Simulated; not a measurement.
# Tl3Y, HSE06: a self-consistent calculation at fixed positions

Program: an electronic-structure code (development build), plane waves with its own PAW datasets. The cell is strained, with displaced atoms. It was generated, and needn't be a real material.

## Input

Lengths are in Å, energies in eV and positions fractional. Keys for the starting density, mixing and convergence are left out.

```yaml
crystal:
  lattice:
    - [4.447422, -0.017072, 0.01032]
    - [-0.017072, 4.56957, -0.029086]
    - [0.01032, -0.029086, 4.536343]
  atoms:
    - { symbol: Tl, position: [0.980077, 0.511243, 0.527359] }
    - { symbol: Tl, position: [0.490428, 0.064667, 0.490597] }
    - { symbol: Tl, position: [0.544961, 0.52358, 0.044105] }
    - { symbol: "Y", position: [0.999581, 0.008131, 0.027539] }
kpoints:
  mp_grid: { grid: [2, 2, 2], shift: [0, 0, 0] }
magnetization:
  spin_polarized: false
scf:
  occupations: { method: fermi_dirac, width: 0.1104 }
hamiltonian:
  pseudopotentials: { kind: paw }
  xc: hse06
basis:
  ecutwfc: 420
```

## Result

The hybrid ran on the mesh above. Its free energy and density were then corrected to a 4×4×4 mesh, by adding the change that a PBE run showed between the two meshes.

- Free energy: -38194.2614 eV per cell, -9548.5654 eV per atom (its zero depends on the PAW datasets)
- Valence electrons: 50
- k-points at the start of the run: 8
- Spin: not polarised

Electrons near each atom are the smooth valence density's integral over a sphere (radii in Å: Tl 1.40, Y 1.40). The spheres may overlap, only waves up to 11 Å⁻¹ are summed, and the values aren't ionic charges.

| Atom | Electrons |
|---|---|
| Tl 1 | 11.47 |
| Tl 2 | 11.48 |
| Tl 3 | 11.49 |
| Y 4 | 8.94 |

Long-wave Fourier components of the smooth valence density, as its integral over the cell times exp(-iG·r), in electrons:

| h k l | d, Å | Re | Im |
|---|---|---|---|
| 0 1 0 | 4.569 | -2.67 | -2.08 |
| 0 0 1 | 4.536 | -2.34 | -2.86 |
| 1 0 0 | 4.447 | -1.70 | 3.28 |
| 0 1 -1 | 3.240 | -1.09 | 3.86 |
| 1 -1 0 | 3.199 | -1.01 | -5.45 |
| 0 1 1 | 3.199 | -1.15 | 2.55 |
| 1 0 1 | 3.183 | -0.88 | 4.20 |
| 1 1 0 | 3.175 | -2.11 | -1.23 |
| 1 0 -1 | 3.168 | -1.64 | -1.11 |
| 1 -1 1 | 2.629 | 20.7 | 0.23 |
| 1 1 -1 | 2.608 | 21.1 | -1.35 |
| 1 -1 -1 | 2.599 | 20.7 | 6.19 |
| 1 1 1 | 2.594 | 19.9 | -7.02 |
| 0 2 0 | 2.285 | 16.1 | -5.97 |

This state isn't known to be the ground state.
